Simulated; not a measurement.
# Zn6Pr2Ge3, LDA: a self-consistent calculation at fixed positions

Program: an electronic-structure code (development build), plane waves with its own PAW datasets. The cell is a known structure type with other elements put in, at an estimated volume. It was generated, and needn't be a real material.

## Input

Lengths are in Å, energies in eV and positions fractional. Keys for the starting density, mixing and convergence are left out.

```yaml
crystal:
  lattice:
    - [7.67426835, 0.0, 0.0]
    - [-3.83713417, 6.64611213, 0.0]
    - [0.0, 0.0, 4.08509901]
  atoms:
    - { symbol: Zn, position: [0.1909, 0.0, 0.0] }
    - { symbol: Zn, position: [0.8091, 0.8091, 0.0] }
    - { symbol: Zn, position: [0.0, 0.1909, 0.0] }
    - { symbol: Pr, position: [0.3333, 0.6667, 0.0] }
    - { symbol: Pr, position: [0.6667, 0.3333, 0.0] }
    - { symbol: Ge, position: [0.386, 0.0, 0.5] }
    - { symbol: Ge, position: [0.614, 0.614, 0.5] }
    - { symbol: Ge, position: [0.0, 0.386, 0.5] }
    - { symbol: Zn, position: [0.7132, 0.0, 0.5] }
    - { symbol: Zn, position: [0.2868, 0.2868, 0.5] }
    - { symbol: Zn, position: [0.0, 0.7132, 0.5] }
kpoints:
  mp_grid: { grid: [3, 3, 5], shift: [0.0, 0.0, 0.0] }
magnetization:
  spin_polarized: false
scf:
  occupations: { method: methfessel_paxton, width: 0.0361 }
  lower_state_search: "off"
hamiltonian:
  pseudopotentials: { kind: paw }
  xc: lda
basis:
  ecutwfc: 420
```

## Result

- Free energy: -45631.7317 eV per cell, -4148.3392 eV per atom (its zero depends on the PAW datasets)
- Energy extrapolated to zero smearing: -45631.7323 eV per cell
- Valence electrons: 140
- k-points at the start of the run: 12
- Spin: not polarised

Electrons near each atom are the smooth valence density's integral over a sphere (radii in Å: Zn 1.40, Pr 1.40, Ge 1.40). The spheres may overlap, only waves up to 11 Å⁻¹ are summed, and the values aren't ionic charges.

| Atom | Electrons |
|---|---|
| Zn 1 | 11.44 |
| Zn 2 | 11.45 |
| Zn 3 | 11.44 |
| Pr 4 | 10.45 |
| Pr 5 | 10.45 |
| Ge 6 | 13.14 |
| Ge 7 | 13.14 |
| Ge 8 | 13.14 |
| Zn 9 | 11.28 |
| Zn 10 | 11.28 |
| Zn 11 | 11.28 |

Long-wave Fourier components of the smooth valence density, as its integral over the cell times exp(-iG·r), in electrons:

| h k l | d, Å | Re | Im |
|---|---|---|---|
| 1 0 0 | 6.646 | 7.79 | 0.00 |
| 0 1 0 | 6.646 | 7.79 | 0.00 |
| 1 -1 0 | 6.646 | 7.78 | 0.00 |
| 0 0 1 | 4.085 | -17.9 | 0.00 |
| 1 1 0 | 3.837 | -13.0 | -13.9 |
| 2 -1 0 | 3.837 | -13.0 | 13.9 |
| 1 -2 0 | 3.837 | -13.0 | -13.9 |
| 0 1 1 | 3.480 | 9.46 | 0.00 |
| 0 1 -1 | 3.480 | 9.46 | 0.00 |
| 1 0 1 | 3.480 | 9.46 | 0.00 |
| 1 0 -1 | 3.480 | 9.46 | 0.00 |
| 1 -1 1 | 3.480 | 9.45 | 0.00 |
| 1 -1 -1 | 3.480 | 9.45 | 0.00 |
| 2 0 0 | 3.323 | -4.51 | 0.00 |

This state isn't known to be the ground state.
